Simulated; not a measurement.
# TeP2O8Zr, a composed functional: a self-consistent calculation at fixed positions

Program: an electronic-structure code (development build), plane waves with its own PAW datasets. The cell is a known structure type with other elements put in, at an estimated volume. It was generated, and needn't be a real material.

## Input

Lengths are in Å, energies in eV and positions fractional. Keys for the starting density, mixing and convergence are left out.

```yaml
crystal:
  lattice:
    - [5.202399, 0.0, 0.0]
    - [-2.601199, 4.50541, 0.0]
    - [0.0, 0.0, 7.79836]
  atoms:
    - { symbol: Te, position: [0.0, 0.0, 0.0] }
    - { symbol: P, position: [0.3333, 0.6667, 0.732] }
    - { symbol: P, position: [0.6667, 0.3333, 0.268] }
    - { symbol: O, position: [0.3333, 0.6667, 0.9298] }
    - { symbol: O, position: [0.6667, 0.3333, 0.0702] }
    - { symbol: Zr, position: [0.0, 0.0, 0.5] }
    - { symbol: O, position: [0.1745, 0.349, 0.6655] }
    - { symbol: O, position: [0.651, 0.8255, 0.6655] }
    - { symbol: O, position: [0.1745, 0.8255, 0.6655] }
    - { symbol: O, position: [0.349, 0.1745, 0.3345] }
    - { symbol: O, position: [0.8255, 0.651, 0.3345] }
    - { symbol: O, position: [0.8255, 0.1745, 0.3345] }
kpoints:
  mp_grid: { grid: [4, 4, 3], shift: [0.0, 0.0, 0.5] }
magnetization:
  spin_polarized: false
scf:
  occupations: { method: fermi_dirac }
  lower_state_search: "off"
hamiltonian:
  pseudopotentials: { kind: paw }
  xc: { exchange: r2scan, correlation: pbe }
basis:
  ecutwfc: 500
```

## Result

- Free energy: -17260.8835 eV per cell, -1438.4070 eV per atom (its zero depends on the PAW datasets)
- Energy extrapolated to zero smearing: -17260.7606 eV per cell
- Valence electrons: 86
- k-points at the start of the run: 17
- Spin: not polarised

Electrons near each atom are the smooth valence density's integral over a sphere (radii in Å: Te 1.40, P 1.39, O 0.95, Zr 1.40). The spheres may overlap, only waves up to 11 Å⁻¹ are summed, and the values aren't ionic charges.

| Atom | Electrons |
|---|---|
| Te 1 | 13.46 |
| P 2 | 9.94 |
| P 3 | 9.94 |
| O 4 | 5.80 |
| O 5 | 5.80 |
| Zr 6 | 10.46 |
| O 7 | 6.02 |
| O 8 | 6.02 |
| O 9 | 6.02 |
| O 10 | 6.02 |
| O 11 | 6.02 |
| O 12 | 6.02 |

Long-wave Fourier components of the smooth valence density, as its integral over the cell times exp(-iG·r), in electrons:

| h k l | d, Å | Re | Im |
|---|---|---|---|
| 0 0 1 | 7.798 | -4.05 | 0.00 |
| 0 1 0 | 4.505 | 15.5 | 0.00 |
| 1 0 0 | 4.505 | 15.5 | 0.00 |
| 1 -1 0 | 4.505 | 15.5 | 0.00 |
| 0 1 1 | 3.901 | -18.8 | 0.00 |
| 0 1 -1 | 3.901 | 14.0 | 0.00 |
| 1 0 1 | 3.901 | 14.0 | 0.00 |
| 1 0 -1 | 3.901 | -18.8 | 0.00 |
| 1 -1 1 | 3.901 | -18.8 | 0.00 |
| 1 -1 -1 | 3.901 | 13.9 | 0.00 |
| 0 0 2 | 3.899 | 5.32 | 0.00 |
| 0 1 2 | 2.948 | 13.9 | 0.00 |
| 0 1 -2 | 2.948 | 9.59 | 0.00 |
| 1 0 2 | 2.948 | 9.59 | 0.00 |

This state isn't known to be the ground state.
